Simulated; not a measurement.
# Ce2B4F8Br2, a composed functional: a self-consistent calculation at fixed positions

Program: an electronic-structure code (development build), plane waves with its own PAW datasets. The cell is a known structure type with other elements put in, then strained and with its atoms displaced. It was generated, and needn't be a real material.

## Input

Lengths are in Å, energies in eV and positions fractional. Keys for the starting density, mixing and convergence are left out.

```yaml
crystal:
  lattice:
    - [4.393679, 0.002275, 0.00365]
    - [2.115047, 6.512353, 0.005149]
    - [0.124823, 1.17981, 8.395986]
  atoms:
    - { symbol: Ce, position: [0.216959, 0.03588, 0.217608] }
    - { symbol: Ce, position: [0.794054, 0.967507, 0.779258] }
    - { symbol: B, position: [0.454713, 0.444065, 0.190449] }
    - { symbol: B, position: [0.553813, 0.572397, 0.803963] }
    - { symbol: F, position: [0.830876, 0.845443, 0.073475] }
    - { symbol: F, position: [0.181422, 0.151871, 0.922112] }
    - { symbol: F, position: [0.632762, 0.233419, 0.215743] }
    - { symbol: F, position: [0.36372, 0.765747, 0.781755] }
    - { symbol: F, position: [0.526767, 0.625163, 0.184048] }
    - { symbol: F, position: [0.487085, 0.367493, 0.815217] }
    - { symbol: B, position: [0.850579, 0.645844, 0.153351] }
    - { symbol: B, position: [0.159486, 0.354156, 0.846667] }
    - { symbol: F, position: [0.088126, 0.462994, 0.180262] }
    - { symbol: F, position: [0.908307, 0.532302, 0.826106] }
    - { symbol: Br, position: [0.846442, 0.792382, 0.453767] }
    - { symbol: Br, position: [0.131136, 0.212764, 0.549838] }
kpoints:
  mp_grid: { grid: [4, 3, 2], shift: [0.0, 0.0, 0.0] }
magnetization:
  spin_polarized: false
scf:
  occupations: { method: fermi_dirac, width: 0.0828 }
  lower_state_search: standard
hamiltonian:
  pseudopotentials: { kind: paw }
  xc: { exchange: r2scan, correlation: pbesol }
basis:
  ecutwfc: 500
```

## Result

- Free energy: -25905.5418 eV per cell, -1619.0964 eV per atom (its zero depends on the PAW datasets)
- Energy extrapolated to zero smearing: -25905.2192 eV per cell
- Valence electrons: 106
- k-points at the start of the run: 14
- Spin: not polarised

Electrons near each atom are the smooth valence density's integral over a sphere (radii in Å: Ce 1.40, B 1.15, F 0.96, Br 1.40). The spheres may overlap, only waves up to 11 Å⁻¹ are summed, and the values aren't ionic charges.

| Atom | Electrons |
|---|---|
| Ce 1 | 9.36 |
| Ce 2 | 9.38 |
| B 3 | 4.68 |
| B 4 | 4.72 |
| F 5 | 6.87 |
| F 6 | 6.87 |
| F 7 | 6.88 |
| F 8 | 6.94 |
| F 9 | 6.98 |
| F 10 | 6.90 |
| B 11 | 4.95 |
| B 12 | 4.89 |
| F 13 | 6.95 |
| F 14 | 6.96 |
| Br 15 | 6.14 |
| Br 16 | 6.15 |

Long-wave Fourier components of the smooth valence density, as its integral over the cell times exp(-iG·r), in electrons:

| h k l | d, Å | Re | Im |
|---|---|---|---|
| 0 0 1 | 8.395 | 22.8 | 0.29 |
| 0 1 0 | 6.447 | 0.66 | -0.34 |
| 0 1 1 | 5.498 | -5.47 | 0.34 |
| 0 1 -1 | 4.800 | -3.56 | -0.54 |
| 0 0 2 | 4.198 | -28.7 | -0.28 |
| 1 0 0 | 4.176 | 3.03 | 0.67 |
| 1 1 0 | 4.140 | -7.40 | -0.50 |
| 1 1 1 | 3.807 | -1.86 | 1.00 |
| 1 0 -1 | 3.783 | -1.82 | -0.50 |
| 0 1 2 | 3.767 | 11.6 | 0.50 |
| 1 0 1 | 3.697 | -1.06 | -0.02 |
| 1 1 -1 | 3.626 | -1.76 | -0.59 |
| 0 1 -2 | 3.313 | 4.63 | 0.53 |
| 0 2 0 | 3.224 | -0.18 | -0.06 |

This state isn't known to be the ground state.
